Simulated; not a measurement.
# Ni2P2Pr, PBE: a self-consistent calculation at fixed positions

Program: an electronic-structure code (development build), plane waves with its own PAW datasets. The cell matches entry 1538580 of the Crystallography Open Database, at 0.961 times its volume per atom.

## Input

Lengths are in Å, energies in eV and positions fractional. Keys for the starting density, mixing and convergence are left out.

```yaml
crystal:
  lattice:
    - [-1.94985424, 1.94985424, 4.68369593]
    - [1.94985424, -1.94985424, 4.68369593]
    - [1.94985424, 1.94985424, -4.68369593]
  atoms:
    - { symbol: Ni, position: [0.75, 0.25, 0.5], spin: 2, spin_axis: [1.0, 0.0, 0.0] }
    - { symbol: Ni, position: [0.25, 0.75, 0.5], spin: 2, spin_axis: [-0.5, 0.86602, 0.0] }
    - { symbol: P, position: [0.375, 0.375, 0.0] }
    - { symbol: P, position: [0.625, 0.625, 0.0] }
    - { symbol: Pr, position: [0.0, 0.0, 0.0], spin: 2, spin_axis: [-0.50002, 0.86602, 0.0] }
kpoints:
  mp_grid: { grid: [5, 5, 6], shift: [0.0, 0.0, 0.0] }
magnetization:
  noncollinear: true
  spin_orbit: false
scf:
  occupations: { method: fermi_dirac }
hamiltonian:
  pseudopotentials: { kind: paw }
  xc: pbe
basis:
  ecutwfc: 420
```

## Result

- Free energy: -20130.4545 eV per cell, -4026.0909 eV per atom (its zero depends on the PAW datasets)
- Energy extrapolated to zero smearing: -20130.3416 eV per cell
- Valence electrons: 59
- k-points at the start of the run: 48
- Spin: spinor wavefunctions
- Total spin moment of the cell: about (-0.9, 1.7, 0.0) μB

Electrons near each atom are the smooth valence density's integral over a sphere (radii in Å: Ni 1.38, P 1.39, Pr 1.40). The spheres may overlap, only waves up to 11 Å⁻¹ are summed, and the values aren't ionic charges. The spin moments are the program's own, under a smooth weight round each atom that overlaps its neighbours', so an atom can show some of a neighbour's spin and they needn't add up to the total.

| Atom | Electrons | Spin moment (x, y, z), μB |
|---|---|---|
| Ni 1 | 18.21 | 0.01, -0.02, 0.00 |
| Ni 2 | 18.21 | 0.01, -0.02, 0.00 |
| P 3 | 5.03 | 0.00, 0.00, 0.00 |
| P 4 | 5.03 | 0.00, 0.00, 0.00 |
| Pr 5 | 10.58 | -0.78, 1.55, 0.00 |

Long-wave Fourier components of the smooth valence density, as its integral over the cell times exp(-iG·r), in electrons:

| h k l | d, Å | Re | Im |
|---|---|---|---|
| 1 1 -1 | 4.684 | -22.9 | 0.00 |
| 0 1 0 | 3.600 | 3.60 | 0.00 |
| 0 1 -1 | 3.600 | 3.60 | 0.00 |
| 1 0 0 | 3.600 | 3.60 | 0.00 |
| 1 0 -1 | 3.600 | 3.60 | 0.00 |
| 0 0 1 | 2.757 | -18.4 | 0.00 |
| 1 -1 0 | 2.757 | -18.4 | 0.00 |
| 2 1 -2 | 2.437 | 5.32 | 0.00 |
| 1 2 -2 | 2.437 | 5.32 | 0.00 |
| 1 2 -1 | 2.437 | 5.32 | 0.00 |
| 2 1 -1 | 2.437 | 5.32 | 0.00 |
| 2 0 -1 | 2.376 | 27.6 | 0.00 |
| 0 2 -1 | 2.376 | 27.6 | 0.00 |
| 1 1 0 | 2.376 | 27.6 | 0.00 |

This state isn't known to be the ground state. An open f shell has many self-consistent states, and a run often ends in a higher one.
